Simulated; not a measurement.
# Fe4Cr4Ge4, PBEsol: a self-consistent calculation at fixed positions

Program: an electronic-structure code (development build), plane waves with its own PAW datasets. The cell is a crystal's, with a point defect. It was generated, and needn't be a real material.

## Input

Lengths are in Å, energies in eV and positions fractional. Keys for the starting density, mixing and convergence are left out.

```yaml
crystal:
  lattice:
    - [5.86679, 0.120243, 0.046635]
    - [0.073573, 3.488054, 0.011129]
    - [0.053231, 0.020761, 6.54451]
  atoms:
    - { symbol: Fe, position: [0.126509, 0.259971, 0.571421] }
    - { symbol: Fe, position: [0.362498, 0.724146, 0.045057] }
    - { symbol: Cr, position: [0.626689, 0.244771, 0.962731] }
    - { symbol: Fe, position: [0.843392, 0.767898, 0.429488] }
    - { symbol: Cr, position: [0.036904, 0.264664, 0.154711] }
    - { symbol: Cr, position: [0.454138, 0.758657, 0.698969] }
    - { symbol: Cr, position: [0.516142, 0.27214, 0.345473] }
    - { symbol: Fe, position: [0.972263, 0.746621, 0.832315] }
    - { symbol: Ge, position: [0.770626, 0.224488, 0.632593] }
    - { symbol: Ge, position: [0.747459, 0.709588, 0.151864] }
    - { symbol: Ge, position: [0.279392, 0.255254, 0.870886] }
    - { symbol: Ge, position: [0.229113, 0.715954, 0.395373] }
kpoints:
  mp_grid: { grid: [3, 5, 3], shift: [0.5, 0.5, 0.5] }
magnetization:
  spin_polarized: false
scf:
  occupations: { method: fermi_dirac }
  lower_state_search: "off"
hamiltonian:
  pseudopotentials: { kind: paw }
  xc: pbesol
basis:
  ecutwfc: 420
```

## Result

- Free energy: -48200.6163 eV per cell, -4016.7180 eV per atom (its zero depends on the PAW datasets)
- Energy extrapolated to zero smearing: -48200.3331 eV per cell
- Valence electrons: 176
- k-points at the start of the run: 23
- Spin: not polarised

Electrons near each atom are the smooth valence density's integral over a sphere (radii in Å: Fe 1.40, Cr 1.40, Ge 1.40). The spheres may overlap, only waves up to 11 Å⁻¹ are summed, and the values aren't ionic charges.

| Atom | Electrons |
|---|---|
| Fe 1 | 16.97 |
| Fe 2 | 16.94 |
| Cr 3 | 14.53 |
| Fe 4 | 17.07 |
| Cr 5 | 13.80 |
| Cr 6 | 14.00 |
| Cr 7 | 13.83 |
| Fe 8 | 16.04 |
| Ge 9 | 14.17 |
| Ge 10 | 14.62 |
| Ge 11 | 14.67 |
| Ge 12 | 14.17 |

Long-wave Fourier components of the smooth valence density, as the integral over the cell of the density times exp(-iG·r), in electrons:

| h k l | d, Å | Re | Im |
|---|---|---|---|
| 0 0 1 | 6.544 | 0.66 | 3.31 |
| 1 0 0 | 5.862 | 2.93 | -2.81 |
| 1 0 1 | 4.401 | -6.34 | -1.49 |
| 1 0 -1 | 4.332 | -18.9 | -4.79 |
| 0 1 0 | 3.486 | -6.75 | 3.62 |
| 0 0 2 | 3.272 | 10.7 | 2.68 |
| 0 1 1 | 3.084 | 5.50 | 8.20 |
| 0 1 -1 | 3.069 | -11.8 | -4.01 |
| 1 1 0 | 3.052 | -1.96 | 6.26 |
| 1 -1 0 | 2.943 | 3.87 | 2.95 |
| 2 0 0 | 2.931 | -7.83 | 7.14 |
| 1 0 2 | 2.877 | 8.29 | -8.88 |
| 1 0 -2 | 2.838 | -10.7 | -0.90 |
| 1 1 1 | 2.780 | 1.44 | -1.65 |

This state isn't known to be the ground state. Spin polarisation was switched off, and a magnetic state may lie much lower.
